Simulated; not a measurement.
# Bi2CaC2O8, PBE: a self-consistent calculation at fixed positions

Program: an electronic-structure code (development build), plane waves with its own PAW datasets. The cell is a slab in vacuum. It was generated, and needn't be a real material.

## Input

Lengths are in Å, energies in eV and positions fractional. Keys for the starting density, mixing and convergence are left out.

```yaml
crystal:
  lattice:
    - [3.695185, 0.0, 0.0]
    - [1.764136, -12.06758, 0.0]
    - [0.0, 0.0, 20.70139241]
  atoms:
    - { symbol: Bi, position: [0.714905, 0.600132, 0.43603094] }
    - { symbol: Bi, position: [0.32651, 0.344834, 0.45917061] }
    - { symbol: Ca, position: [0.544222, 0.906732, 0.52315775] }
    - { symbol: C, position: [0.963018, 0.113643, 0.48891567] }
    - { symbol: C, position: [0.160777, 0.692414, 0.56761562] }
    - { symbol: O, position: [0.787382, 0.433563, 0.48287263] }
    - { symbol: O, position: [0.320916, 0.382196, 0.57122601] }
    - { symbol: O, position: [0.996257, 0.033604, 0.52513533] }
    - { symbol: O, position: [0.936306, 0.115212, 0.42877399] }
    - { symbol: O, position: [0.107131, 0.778063, 0.52854983] }
    - { symbol: O, position: [0.074055, 0.837065, 0.46367305] }
    - { symbol: O, position: [0.885481, 0.214733, 0.51989092] }
    - { symbol: O, position: [0.213893, 0.59412, 0.53435057] }
kpoints:
  mp_grid: { grid: [5, 2, 1], shift: [0.5, 0.5, 0.0] }
magnetization:
  spin_polarized: false
scf:
  occupations: { method: fermi_dirac }
hamiltonian:
  pseudopotentials: { kind: paw }
  xc: pbe
basis:
  ecutwfc: 420
efield:
  axis: 3
  dipole_correction: true
```

## Result

- Free energy: -31638.1796 eV per cell, -2433.7061 eV per atom (its zero depends on the PAW datasets)
- Energy extrapolated to zero smearing: -31638.0141 eV per cell
- Valence electrons: 96
- k-points at the start of the run: 5
- Spin: not polarised

Electrons near each atom are the smooth valence density's integral over a sphere (radii in Å: Bi 1.40, Ca 1.40, C 1.06, O 0.95). The spheres may overlap, only waves up to 11 Å⁻¹ are summed, and the values aren't ionic charges.

| Atom | Electrons |
|---|---|
| Bi 1 | 12.61 |
| Bi 2 | 12.65 |
| Ca 3 | 8.47 |
| C 4 | 6.09 |
| C 5 | 4.62 |
| O 6 | 5.60 |
| O 7 | 5.21 |
| O 8 | 6.07 |
| O 9 | 5.91 |
| O 10 | 5.97 |
| O 11 | 5.55 |
| O 12 | 5.72 |
| O 13 | 5.69 |

Long-wave Fourier components of the smooth valence density, as its integral over the cell times exp(-iG·r), in electrons:

| h k l | d, Å | Re | Im |
|---|---|---|---|
| 0 0 1 | 20.701 | -91.0 | -4.60 |
| 0 1 0 | 12.068 | -9.17 | -0.48 |
| 0 1 1 | 10.425 | 5.96 | 3.35 |
| 0 1 -1 | 10.425 | 9.75 | -2.25 |
| 0 0 2 | 10.351 | 77.3 | 7.91 |
| 0 1 2 | 7.857 | -0.64 | -6.03 |
| 0 1 -2 | 7.857 | -8.01 | 4.62 |
| 0 0 3 | 6.901 | -57.9 | -9.12 |
| 0 2 0 | 6.034 | -0.25 | 2.78 |
| 0 1 3 | 5.990 | -5.63 | 8.28 |
| 0 1 -3 | 5.990 | 4.87 | -6.55 |
| 0 2 1 | 5.793 | -3.61 | -4.71 |
| 0 2 -1 | 5.793 | 4.14 | -2.23 |
| 0 2 2 | 5.213 | 6.04 | 7.26 |

This state isn't known to be the ground state.
